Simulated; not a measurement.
# F6PtMn, PBE: a self-consistent calculation at fixed positions

Program: an electronic-structure code (development build), plane waves with its own PAW datasets. The cell is strained, with displaced atoms. It was generated, and needn't be a real material.

## Input

Lengths are in Å, energies in eV and positions fractional. Keys for the starting density, mixing and convergence are left out.

```yaml
crystal:
  lattice:
    - [5.096777, -0.043424, 0.023673]
    - [-2.585995, 4.426723, -0.011248]
    - [0.047131, -2.936037, 4.809785]
  atoms:
    - { symbol: F, position: [0.259935, 0.892887, 0.728325] }
    - { symbol: F, position: [0.873867, 0.101855, 0.767794] }
    - { symbol: F, position: [0.608493, 0.438463, 0.754082] }
    - { symbol: F, position: [0.761794, 0.089842, 0.23169] }
    - { symbol: F, position: [0.158641, 0.904485, 0.245897] }
    - { symbol: F, position: [0.305982, 0.4987, 0.268561] }
    - { symbol: Pt, position: [0.96965, 0.964929, 0.956237] }
    - { symbol: Mn, position: [0.489177, 0.988017, 0.50957] }
kpoints:
  mp_grid: { grid: [4, 5, 4], shift: [0.0, 0.5, 0.0] }
magnetization:
  spin_polarized: true
scf:
  occupations: { method: gaussian, width: 0.0313 }
hamiltonian:
  pseudopotentials: { kind: paw }
  xc: pbe
basis:
  ecutwfc: 420
```

## Result

- Free energy: -21267.1846 eV per cell, -2658.3981 eV per atom (its zero depends on the PAW datasets)
- Energy extrapolated to zero smearing: -21267.1841 eV per cell
- Valence electrons: 75
- k-points at the start of the run: 42
- Spin: collinear
- Total spin moment of the cell: about 4.8 μB

Electrons near each atom are the smooth valence density's integral over a sphere (radii in Å: F 0.96, Pt 1.40, Mn 1.40). The spheres may overlap, only waves up to 11 Å⁻¹ are summed, and the values aren't ionic charges. The spin moments are the program's own, from other spheres that don't overlap.

| Atom | Electrons | Spin moment, μB |
|---|---|---|
| F 1 | 6.81 | 0.07 |
| F 2 | 6.93 | 0.04 |
| F 3 | 6.76 | 0.08 |
| F 4 | 6.73 | 0.04 |
| F 5 | 6.70 | 0.05 |
| F 6 | 6.72 | 0.06 |
| Pt 7 | 17.72 | 0.28 |
| Mn 8 | 15.37 | 3.20 |

Long-wave Fourier components of the smooth valence density, as its integral over the cell times exp(-iG·r), in electrons:

| h k l | d, Å | Re | Im |
|---|---|---|---|
| 0 0 1 | 4.810 | 1.45 | 4.43 |
| 1 -1 0 | 4.238 | 0.26 | 0.83 |
| 0 1 -1 | 4.212 | 0.40 | -3.40 |
| 1 0 0 | 4.200 | 2.07 | -1.08 |
| 1 -1 1 | 3.797 | 32.3 | 3.81 |
| 0 1 0 | 3.760 | 31.5 | 1.66 |
| 1 0 -1 | 3.730 | 31.2 | 5.52 |
| 1 0 1 | 2.796 | 13.4 | 4.68 |
| 0 1 -2 | 2.790 | 11.1 | 3.21 |
| 1 -1 -1 | 2.790 | 11.9 | -2.19 |
| 1 -2 1 | 2.563 | 3.73 | 1.49 |
| 2 -1 0 | 2.548 | 7.60 | 6.55 |
| 1 1 -1 | 2.526 | 7.18 | 0.32 |
| 1 -1 2 | 2.429 | -2.69 | 6.78 |

This state isn't known to be the ground state.
